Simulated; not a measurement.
# BiKF6, PBE with spin-orbit coupling: a self-consistent calculation at fixed positions

Program: an electronic-structure code (development build), plane waves with its own PAW datasets. The cell is a known structure type with other elements put in, at an estimated volume, with no exact symmetry. It was generated, and needn't be a real material.

## Input

Lengths are in Å, energies in eV and positions fractional. Keys for the starting density, mixing and convergence are left out.

```yaml
crystal:
  lattice:
    - [3.83126329, 2.16231044, 2.52108663]
    - [-3.88632781, 2.20773473, 2.56337522]
    - [0.01180607, -4.46987669, 2.62673928]
  atoms:
    - { symbol: Bi, position: [0.998611, 0.009916, 0.009918] }
    - { symbol: K, position: [0.499744, 0.499769, 0.483743] }
    - { symbol: F, position: [0.666925, 0.790443, 0.117838] }
    - { symbol: F, position: [0.094052, 0.709938, 0.814824] }
    - { symbol: F, position: [0.747314, 0.111946, 0.710458] }
    - { symbol: F, position: [0.266336, 0.199728, 0.894892] }
    - { symbol: F, position: [0.875488, 0.285385, 0.194091] }
    - { symbol: F, position: [0.244008, 0.918636, 0.301041] }
kpoints:
  mp_grid: { grid: [4, 4, 4], shift: [0.5, 0.5, 0.0] }
magnetization:
  noncollinear: true
  spin_orbit: true
scf:
  occupations: { method: methfessel_paxton, width: 0.0722 }
hamiltonian:
  pseudopotentials: { kind: paw_fr }
  xc: pbe
basis:
  ecutwfc: 420
```

## Result

- Free energy: -18824.8253 eV per cell, -2353.1032 eV per atom (its zero depends on the PAW datasets)
- Energy extrapolated to zero smearing: -18824.8253 eV per cell
- Valence electrons: 66
- k-points at the start of the run: 32
- Spin: spinor wavefunctions, with every site's spin moment under 0.01 μB

Electrons near each atom are the smooth valence density's integral over a sphere (radii in Å: Bi 1.40, K 1.40, F 0.96). The spheres may overlap, only waves up to 11 Å⁻¹ are summed, and the values aren't ionic charges.

| Atom | Electrons |
|---|---|
| Bi 1 | 14.14 |
| K 2 | 7.79 |
| F 3 | 6.68 |
| F 4 | 6.75 |
| F 5 | 6.69 |
| F 6 | 6.86 |
| F 7 | 6.79 |
| F 8 | 6.71 |

Long-wave Fourier components of the smooth valence density, as its integral over the cell times exp(-iG·r), in electrons:

| h k l | d, Å | Re | Im |
|---|---|---|---|
| 0 0 1 | 5.102 | 15.4 | -1.80 |
| 0 1 0 | 5.054 | 15.5 | -1.61 |
| 1 0 0 | 4.976 | 10.4 | 0.31 |
| 0 1 -1 | 3.865 | 11.1 | 0.08 |
| 1 -1 0 | 3.858 | 8.95 | 0.86 |
| 1 0 -1 | 3.826 | 13.4 | -2.18 |
| 0 1 1 | 3.367 | 15.9 | -0.88 |
| 1 0 1 | 3.347 | 17.3 | 1.66 |
| 1 1 0 | 3.299 | 14.4 | -3.06 |
| 1 -1 1 | 3.080 | 9.59 | 0.57 |
| 1 -1 -1 | 3.075 | 6.65 | 2.91 |
| 1 1 -1 | 3.026 | 12.5 | -0.44 |
| 1 1 1 | 2.570 | -21.4 | -2.33 |
| 0 0 2 | 2.551 | -3.14 | 0.94 |

This state isn't known to be the ground state.
